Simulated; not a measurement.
# Hg4Na4Ag4S4, r2SCAN: a self-consistent calculation at fixed positions

Program: an electronic-structure code (development build), plane waves with its own PAW datasets. The cell is a known structure type with other elements put in, at an estimated volume. It was generated, and needn't be a real material.

## Input

Lengths are in Å, energies in eV and positions fractional. Keys for the starting density, mixing and convergence are left out.

```yaml
crystal:
  lattice:
    - [9.209756, 0.0, 0.0]
    - [0.0, 4.449282, 0.0]
    - [0.0, 0.0, 8.99784]
  atoms:
    - { symbol: Hg, position: [0.25, 0.5, 0.76843] }
    - { symbol: Hg, position: [0.75, 0.5, 0.23157] }
    - { symbol: Na, position: [0.25, 0.0, 0.984] }
    - { symbol: Na, position: [0.75, 0.0, 0.016] }
    - { symbol: Na, position: [0.25, 0.0, 0.4843] }
    - { symbol: Na, position: [0.75, 0.0, 0.5157] }
    - { symbol: Ag, position: [0.0768, 0.0, 0.2061] }
    - { symbol: Ag, position: [0.4232, 0.0, 0.2061] }
    - { symbol: Ag, position: [0.5768, 0.0, 0.7939] }
    - { symbol: Ag, position: [0.9232, 0.0, 0.7939] }
    - { symbol: S, position: [0.0058, 0.5, 0.7497] }
    - { symbol: S, position: [0.4942, 0.5, 0.7497] }
    - { symbol: S, position: [0.5058, 0.5, 0.2503] }
    - { symbol: S, position: [0.9942, 0.5, 0.2503] }
    - { symbol: Hg, position: [0.0, 0.5, 0.5] }
    - { symbol: Hg, position: [0.5, 0.5, 0.5] }
kpoints:
  mp_grid: { grid: [2, 4, 2], shift: [0.0, 0.0, 0.5] }
magnetization:
  spin_polarized: false
scf:
  occupations: { method: cold, width: 0.0228 }
  lower_state_search: "off"
hamiltonian:
  pseudopotentials: { kind: paw }
  xc: r2scan
basis:
  ecutwfc: 500
```

## Result

- Free energy: -95298.1622 eV per cell, -5956.1351 eV per atom (its zero depends on the PAW datasets)
- Energy extrapolated to zero smearing: -95298.1616 eV per cell
- Valence electrons: 216
- k-points at the start of the run: 6
- Spin: not polarised

Electrons near each atom are the smooth valence density's integral over a sphere (radii in Å: Hg 1.40, Na 1.40, Ag 1.40, S 1.32). The spheres may overlap, only waves up to 11 Å⁻¹ are summed, and the values aren't ionic charges.

| Atom | Electrons |
|---|---|
| Hg 1 | 18.91 |
| Hg 2 | 18.91 |
| Na 3 | 8.47 |
| Na 4 | 8.47 |
| Na 5 | 8.32 |
| Na 6 | 8.32 |
| Ag 7 | 18.17 |
| Ag 8 | 18.17 |
| Ag 9 | 18.17 |
| Ag 10 | 18.17 |
| S 11 | 5.71 |
| S 12 | 5.71 |
| S 13 | 5.71 |
| S 14 | 5.71 |
| Hg 15 | 18.91 |
| Hg 16 | 18.91 |

Long-wave Fourier components of the smooth valence density, as its integral over the cell times exp(-iG·r), in electrons:

| h k l | d, Å | Re | Im |
|---|---|---|---|
| 0 0 1 | 8.998 | -13.6 | 0.00 |
| 1 0 1 | 6.436 | 5.16 | 0.00 |
| 1 0 -1 | 6.436 | -5.16 | 0.00 |
| 2 0 0 | 4.605 | 21.8 | 0.00 |
| 0 0 2 | 4.499 | -39.0 | 0.00 |
| 0 1 0 | 4.449 | 12.9 | 0.00 |
| 2 0 1 | 4.099 | -24.8 | 0.00 |
| 2 0 -1 | 4.099 | -24.8 | 0.00 |
| 1 0 2 | 4.042 | -1.90 | 0.00 |
| 1 0 -2 | 4.042 | 1.90 | 0.00 |
| 0 1 1 | 3.988 | 42.9 | 0.00 |
| 0 1 -1 | 3.988 | 42.9 | 0.00 |
| 1 1 1 | 3.660 | -54.6 | 0.00 |
| 1 1 -1 | 3.660 | 54.6 | 0.00 |

This state isn't known to be the ground state.
